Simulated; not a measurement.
# Ge2Al2Nd, PBE: a self-consistent calculation at fixed positions

Program: an electronic-structure code (development build), plane waves with its own PAW datasets. The cell is a slab in vacuum. It was generated, and needn't be a real material.

## Input

Lengths are in Å, energies in eV and positions fractional. Keys for the starting density, mixing and convergence are left out.

```yaml
crystal:
  lattice:
    - [4.303815, 0.0, 0.0]
    - [-0.00876, 7.00565, 0.0]
    - [0.0, 0.0, 19.418932]
  atoms:
    - { symbol: Ge, position: [0.922869, 0.275941, 0.55708025] }
    - { symbol: Ge, position: [0.401428, 0.771376, 0.48083176] }
    - { symbol: Al, position: [0.918702, 0.639176, 0.56228283] }
    - { symbol: Al, position: [0.449017, 0.355944, 0.49445357] }
    - { symbol: Nd, position: [0.90819, 0.03166, 0.43771717] }
kpoints:
  mp_grid: { grid: [4, 3, 1], shift: [0.0, 0.0, 0.0] }
magnetization:
  spin_polarized: false
scf:
  occupations: { method: gaussian, width: 0.0128 }
  lower_state_search: "off"
hamiltonian:
  pseudopotentials: { kind: paw }
  xc: pbe
efield:
  axis: 3
  dipole_correction: true
basis:
  ecutwfc: 420
```

## Result

- Free energy: -16991.8234 eV per cell, -3398.3647 eV per atom (its zero depends on the PAW datasets)
- Energy extrapolated to zero smearing: -16991.8214 eV per cell
- Valence electrons: 48
- k-points at the start of the run: 7
- Spin: not polarised

Electrons near each atom are the smooth valence density's integral over a sphere (radii in Å: Ge 1.40, Al 1.40, Nd 1.40). The spheres may overlap, only waves up to 11 Å⁻¹ are summed, and the values aren't ionic charges.

| Atom | Electrons |
|---|---|
| Ge 1 | 12.96 |
| Ge 2 | 12.83 |
| Al 3 | 1.76 |
| Al 4 | 1.94 |
| Nd 5 | 11.52 |

Long-wave Fourier components of the smooth valence density, as its integral over the cell times exp(-iG·r), in electrons:

| h k l | d, Å | Re | Im |
|---|---|---|---|
| 0 0 1 | 19.419 | -45.0 | -0.95 |
| 0 0 2 | 9.710 | 36.8 | 1.75 |
| 0 1 0 | 7.006 | 8.36 | -2.38 |
| 0 1 1 | 6.590 | -3.16 | -3.99 |
| 0 1 -1 | 6.590 | -12.2 | 7.11 |
| 0 0 3 | 6.473 | -25.6 | -2.31 |
| 0 1 2 | 5.681 | -2.70 | 10.5 |
| 0 1 -2 | 5.681 | 14.3 | -9.11 |
| 0 0 4 | 4.855 | 14.1 | 2.65 |
| 0 1 3 | 4.754 | 8.29 | -15.8 |
| 0 1 -3 | 4.754 | -14.7 | 8.03 |
| 1 0 0 | 4.304 | 8.20 | 3.80 |
| 1 0 1 | 4.202 | -8.00 | -0.77 |
| 1 0 -1 | 4.202 | -5.85 | -5.35 |

This state isn't known to be the ground state.
